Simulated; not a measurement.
# OPa, PBE: a self-consistent calculation at fixed positions

Program: an electronic-structure code (development build), plane waves with its own PAW datasets. The cell matches entry 2311026 of the Crystallography Open Database, at 1.007 times its volume per atom.

## Input

Lengths are in Å, energies in eV and positions fractional. Keys for the starting density, mixing and convergence are left out.

```yaml
crystal:
  lattice:
    - [0.0, 2.486078, 2.486078]
    - [2.486078, 0.0, 2.486078]
    - [2.486078, 2.486078, 0.0]
  atoms:
    - { symbol: O, position: [0.0, 0.0, 0.0] }
    - { symbol: Pa, position: [0.5, 0.5, 0.5] }
kpoints:
  mp_grid: { grid: [6, 6, 6], shift: [0.0, 0.0, 0.0] }
magnetization:
  spin_polarized: false
scf:
  occupations: { method: fermi_dirac }
  lower_state_search: "off"
hamiltonian:
  pseudopotentials: { kind: paw }
  xc: pbe
basis:
  ecutwfc: 420
```

## Result

- Free energy: -14217.6738 eV per cell, -7108.8369 eV per atom (its zero depends on the PAW datasets)
- Energy extrapolated to zero smearing: -14217.6047 eV per cell
- Valence electrons: 19
- k-points at the start of the run: 16
- Spin: not polarised

Electrons near each atom are the smooth valence density's integral over a sphere (radii in Å: O 0.95, Pa 1.40). The spheres may overlap, only waves up to 11 Å⁻¹ are summed, and the values aren't ionic charges.

| Atom | Electrons |
|---|---|
| O 1 | 5.69 |
| Pa 2 | 9.90 |

Long-wave Fourier components of the smooth valence density, as its integral over the cell times exp(-iG·r), in electrons:

| h k l | d, Å | Re | Im |
|---|---|---|---|
| 0 0 1 | 2.871 | -0.10 | 0.00 |
| 0 1 0 | 2.871 | -0.10 | 0.00 |
| 1 0 0 | 2.871 | -0.10 | 0.00 |
| 1 1 1 | 2.871 | -0.10 | 0.00 |
| 0 1 1 | 2.486 | 6.98 | 0.00 |
| 1 0 1 | 2.486 | 6.98 | 0.00 |
| 1 1 0 | 2.486 | 6.98 | 0.00 |
| 0 1 -1 | 1.758 | 3.43 | 0.00 |
| 1 0 -1 | 1.758 | 3.43 | 0.00 |
| 1 1 2 | 1.758 | 3.43 | 0.00 |
| 1 2 1 | 1.758 | 3.43 | 0.00 |
| 1 -1 0 | 1.758 | 3.43 | 0.00 |
| 2 1 1 | 1.758 | 3.43 | 0.00 |
| 0 1 2 | 1.499 | 1.54 | 0.00 |

This state isn't known to be the ground state.
